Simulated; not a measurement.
# EuOs2As2, PBE: a self-consistent calculation at fixed positions

Program: an electronic-structure code (development build), plane waves with its own PAW datasets. The cell is a known structure type with other elements put in, then strained and with its atoms displaced. It was generated, and needn't be a real material.

## Input

Lengths are in Å, energies in eV and positions fractional. Keys for the starting density, mixing and convergence are left out.

```yaml
crystal:
  lattice:
    - [-2.815673, 2.789984, -0.005888]
    - [6.0e-05, 2.77713, 6.079506]
    - [2.811283, 2.785549, -0.003811]
  atoms:
    - { symbol: Eu, position: [0.956214, 0.011139, 0.934433] }
    - { symbol: Os, position: [0.612559, 0.560894, 0.288743] }
    - { symbol: Os, position: [0.180793, 0.494763, 0.811545] }
    - { symbol: As, position: [0.684202, 0.720355, 0.652177] }
    - { symbol: As, position: [0.352033, 0.321721, 0.322568] }
kpoints:
  mp_grid: { grid: [5, 3, 5], shift: [0.0, 0.5, 0.0] }
magnetization:
  spin_polarized: false
scf:
  occupations: { method: fermi_dirac }
  lower_state_search: "off"
hamiltonian:
  pseudopotentials: { kind: paw }
  xc: pbe
basis:
  ecutwfc: 420
```

## Result

- Free energy: -41237.1158 eV per cell, -8247.4232 eV per atom (its zero depends on the PAW datasets)
- Energy extrapolated to zero smearing: -41236.6685 eV per cell
- Valence electrons: 79
- k-points at the start of the run: 38
- Spin: not polarised

Electrons near each atom are the smooth valence density's integral over a sphere (radii in Å: Eu 1.40, Os 1.40, As 1.40). The spheres may overlap, only waves up to 11 Å⁻¹ are summed, and the values aren't ionic charges.

| Atom | Electrons |
|---|---|
| Eu 1 | 14.72 |
| Os 2 | 15.64 |
| Os 3 | 15.85 |
| As 4 | 15.55 |
| As 5 | 15.56 |

Long-wave Fourier components of the smooth valence density, as its integral over the cell times exp(-iG·r), in electrons:

| h k l | d, Å | Re | Im |
|---|---|---|---|
| 0 1 0 | 6.084 | -20.7 | 4.84 |
| 1 0 0 | 3.772 | -4.17 | 1.55 |
| 0 0 1 | 3.766 | 0.40 | 3.22 |
| 1 1 0 | 3.765 | -3.37 | 6.11 |
| 0 1 1 | 3.761 | -1.54 | 3.28 |
| 0 2 0 | 3.042 | 9.66 | -2.84 |
| 1 -1 0 | 2.839 | 32.2 | 8.70 |
| 0 1 -1 | 2.835 | 21.8 | -8.89 |
| 1 2 0 | 2.831 | 28.7 | -4.23 |
| 0 2 1 | 2.830 | 21.7 | 2.84 |
| 1 0 -1 | 2.813 | 18.4 | -19.0 |
| 1 1 1 | 2.788 | 9.22 | -0.64 |
| 1 -1 -1 | 2.554 | 8.37 | 12.8 |
| 1 1 -1 | 2.553 | 13.5 | 10.9 |

This state isn't known to be the ground state.
